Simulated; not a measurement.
# In3Rh3Sm3, PBE: a self-consistent calculation at fixed positions

Program: an electronic-structure code (development build), plane waves with its own PAW datasets. The cell is a slab in vacuum. It was generated, and needn't be a real material.

## Input

Lengths are in Å, energies in eV and positions fractional. Keys for the starting density, mixing and convergence are left out.

```yaml
crystal:
  lattice:
    - [3.939446, 0.0, 0.0]
    - [-0.098143, -7.459289, 0.0]
    - [0.0, 0.0, 18.405843]
  atoms:
    - { symbol: In, position: [0.974066, 0.573717, 0.216623] }
    - { symbol: In, position: [0.002073, 0.062123, 0.043807] }
    - { symbol: In, position: [0.024567, 0.172288, 0.298365] }
    - { symbol: Rh, position: [0.530833, 0.442043, 0.300297] }
    - { symbol: Rh, position: [0.007027, 0.438053, 0.074252] }
    - { symbol: Rh, position: [0.004918, 0.933015, 0.187562] }
    - { symbol: Sm, position: [0.478854, 0.730221, 0.099827] }
    - { symbol: Sm, position: [0.508637, 0.226439, 0.162655] }
    - { symbol: Sm, position: [0.508965, 0.840257, 0.305943] }
kpoints:
  mp_grid: { grid: [5, 3, 1], shift: [0.0, 0.5, 0.0] }
magnetization:
  spin_polarized: false
scf:
  occupations: { method: fermi_dirac }
  lower_state_search: "off"
hamiltonian:
  pseudopotentials: { kind: paw }
  xc: pbe
basis:
  ecutwfc: 420
```

## Result

- Free energy: -60723.9919 eV per cell, -6747.1102 eV per atom (its zero depends on the PAW datasets)
- Energy extrapolated to zero smearing: -60722.7723 eV per cell
- Valence electrons: 138
- k-points at the start of the run: 8
- Spin: not polarised

Electrons near each atom are the smooth valence density's integral over a sphere (radii in Å: In 1.40, Rh 1.40, Sm 1.40). The spheres may overlap, only waves up to 11 Å⁻¹ are summed, and the values aren't ionic charges.

| Atom | Electrons |
|---|---|
| In 1 | 11.72 |
| In 2 | 11.45 |
| In 3 | 11.57 |
| Rh 4 | 16.19 |
| Rh 5 | 16.12 |
| Rh 6 | 16.35 |
| Sm 7 | 13.76 |
| Sm 8 | 13.78 |
| Sm 9 | 13.75 |

Long-wave Fourier components of the smooth valence density, as its integral over the cell times exp(-iG·r), in electrons:

| h k l | d, Å | Re | Im |
|---|---|---|---|
| 0 0 1 | 18.406 | 42.8 | -104 |
| 0 0 2 | 9.203 | -39.0 | -36.9 |
| 0 1 0 | 7.459 | -1.21 | -2.98 |
| 0 1 1 | 6.913 | 0.12 | 0.30 |
| 0 1 -1 | 6.913 | 1.36 | -2.69 |
| 0 0 3 | 6.135 | 4.73 | 0.43 |
| 0 1 2 | 5.795 | 2.07 | -2.94 |
| 0 1 -2 | 5.795 | -2.11 | -1.34 |
| 0 1 3 | 4.738 | -5.11 | -2.47 |
| 0 1 -3 | 4.738 | -4.55 | -9.00 |
| 0 0 4 | 4.601 | 0.37 | -32.6 |
| 1 0 0 | 3.939 | 8.43 | 1.25 |
| 0 1 4 | 3.916 | -3.19 | 10.7 |
| 0 1 -4 | 3.916 | 4.98 | -15.6 |

This state isn't known to be the ground state.
